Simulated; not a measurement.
# HoSi6Cr6, PBE: a self-consistent calculation at fixed positions

Program: an electronic-structure code (development build), plane waves with its own PAW datasets. The cell is a known structure type with other elements put in, at an estimated volume. It was generated, and needn't be a real material.

## Input

Lengths are in Å, energies in eV and positions fractional. Keys for the starting density, mixing and convergence are left out.

```yaml
crystal:
  lattice:
    - [2.519379, 4.363688, 0.0]
    - [-2.519379, 4.363688, 0.0]
    - [0.0, 0.0, 8.085108]
  atoms:
    - { symbol: Ho, position: [0.0, 0.0, 0.0] }
    - { symbol: Si, position: [0.3333, 0.3334, 0.5] }
    - { symbol: Si, position: [0.6666, 0.6667, 0.5] }
    - { symbol: Si, position: [0.3333, 0.3334, 0.0] }
    - { symbol: Si, position: [0.6666, 0.6667, 0.0] }
    - { symbol: Si, position: [0.0, 0.0, 0.346] }
    - { symbol: Si, position: [0.0, 0.0, 0.654] }
    - { symbol: Cr, position: [0.5, 0.5, 0.259] }
    - { symbol: Cr, position: [0.5, 0.0, 0.259] }
    - { symbol: Cr, position: [0.0, 0.5, 0.259] }
    - { symbol: Cr, position: [0.0, 0.5, 0.741] }
    - { symbol: Cr, position: [0.5, 0.0, 0.741] }
    - { symbol: Cr, position: [0.5, 0.5, 0.741] }
kpoints:
  mp_grid: { grid: [4, 4, 3], shift: [0.0, 0.0, 0.0] }
magnetization:
  spin_polarized: false
scf:
  occupations: { method: fermi_dirac }
  lower_state_search: "off"
hamiltonian:
  pseudopotentials: { kind: paw }
  xc: pbe
basis:
  ecutwfc: 420
```

## Result

- Free energy: -35402.6899 eV per cell, -2723.2838 eV per atom (its zero depends on the PAW datasets)
- Energy extrapolated to zero smearing: -35402.2450 eV per cell
- Valence electrons: 129
- k-points at the start of the run: 14
- Spin: not polarised

Electrons near each atom are the smooth valence density's integral over a sphere (radii in Å: Ho 1.40, Si 1.40, Cr 1.40). The spheres may overlap, only waves up to 11 Å⁻¹ are summed, and the values aren't ionic charges.

| Atom | Electrons |
|---|---|
| Ho 1 | 19.18 |
| Si 2 | 3.75 |
| Si 3 | 3.75 |
| Si 4 | 3.63 |
| Si 5 | 3.63 |
| Si 6 | 3.52 |
| Si 7 | 3.52 |
| Cr 8 | 13.90 |
| Cr 9 | 13.90 |
| Cr 10 | 13.90 |
| Cr 11 | 13.90 |
| Cr 12 | 13.90 |
| Cr 13 | 13.90 |

Long-wave Fourier components of the smooth valence density, as its integral over the cell times exp(-iG·r), in electrons:

| h k l | d, Å | Re | Im |
|---|---|---|---|
| 0 0 1 | 8.085 | 11.2 | 0.00 |
| 0 1 0 | 4.364 | -6.13 | 0.00 |
| 1 0 0 | 4.364 | -6.13 | 0.00 |
| 1 1 0 | 4.364 | -6.13 | 0.00 |
| 0 0 2 | 4.043 | -43.5 | 0.00 |
| 0 1 1 | 3.840 | 14.8 | 0.00 |
| 0 1 -1 | 3.840 | 14.8 | 0.00 |
| 1 0 1 | 3.840 | 14.8 | 0.00 |
| 1 0 -1 | 3.840 | 14.8 | 0.00 |
| 1 1 1 | 3.840 | 14.8 | 0.00 |
| 1 1 -1 | 3.840 | 14.8 | 0.00 |
| 0 1 2 | 2.966 | 29.2 | 0.00 |
| 0 1 -2 | 2.966 | 29.2 | 0.00 |
| 1 0 2 | 2.966 | 29.2 | 0.00 |

This state isn't known to be the ground state.
